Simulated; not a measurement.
# Sm, HSE06: a self-consistent calculation at fixed positions

Program: an electronic-structure code (development build), plane waves with its own PAW datasets. The cell is a known structure type with other elements put in, at an estimated volume. It was generated, and needn't be a real material.

## Input

Lengths are in Å, energies in eV and positions fractional. Keys for the starting density, mixing and convergence are left out.

```yaml
crystal:
  lattice:
    - [-2.0082, 2.0082, 2.0082]
    - [2.0082, -2.0082, 2.0082]
    - [2.0082, 2.0082, -2.0082]
  atoms:
    - { symbol: Sm, position: [0.0, 0.0, 0.0] }
kpoints:
  mp_grid: { grid: [4, 4, 4], shift: [0, 0, 0] }
magnetization:
  spin_polarized: false
scf:
  occupations: { method: cold, width: 0.2042 }
hamiltonian:
  pseudopotentials: { kind: paw }
  xc: hse06
basis:
  ecutwfc: 420
```

## Result

The hybrid ran on the mesh above. Its free energy and density were then corrected to a 6×6×6 mesh, by adding the change that a PBE run showed between the two meshes.

- Free energy: -8240.6110 eV per cell, -8240.6110 eV per atom (its zero depends on the PAW datasets)
- Valence electrons: 16
- Spin: not polarised

Electrons near each atom are the smooth valence density's integral over a sphere (radii in Å: Sm 1.40). The spheres may overlap, only waves up to 11 Å⁻¹ are summed, and the values aren't ionic charges.

| Atom | Electrons |
|---|---|
| Sm 1 | 13.81 |

Long-wave Fourier components of the smooth valence density, as its integral over the cell times exp(-iG·r), in electrons:

| h k l | d, Å | Re | Im |
|---|---|---|---|
| 0 0 1 | 2.840 | 8.25 | 0.00 |
| 0 1 0 | 2.840 | 8.25 | 0.00 |
| 0 1 -1 | 2.840 | 8.25 | 0.00 |
| 1 0 0 | 2.840 | 8.25 | 0.00 |
| 1 0 -1 | 2.840 | 8.25 | 0.00 |
| 1 -1 0 | 2.840 | 8.25 | 0.00 |
| 1 1 -1 | 2.008 | 5.31 | 0.00 |
| 1 -1 1 | 2.008 | 5.31 | 0.00 |
| 1 -1 -1 | 2.008 | 5.31 | 0.00 |
| 0 1 1 | 1.640 | 3.42 | 0.00 |
| 0 1 -2 | 1.640 | 3.42 | 0.00 |
| 0 2 -1 | 1.640 | 3.42 | 0.00 |
| 1 0 1 | 1.640 | 3.42 | 0.00 |
| 1 0 -2 | 1.640 | 3.42 | 0.00 |

A later search on this cell and these settings reached a lower state, so the state above isn't the ground state.
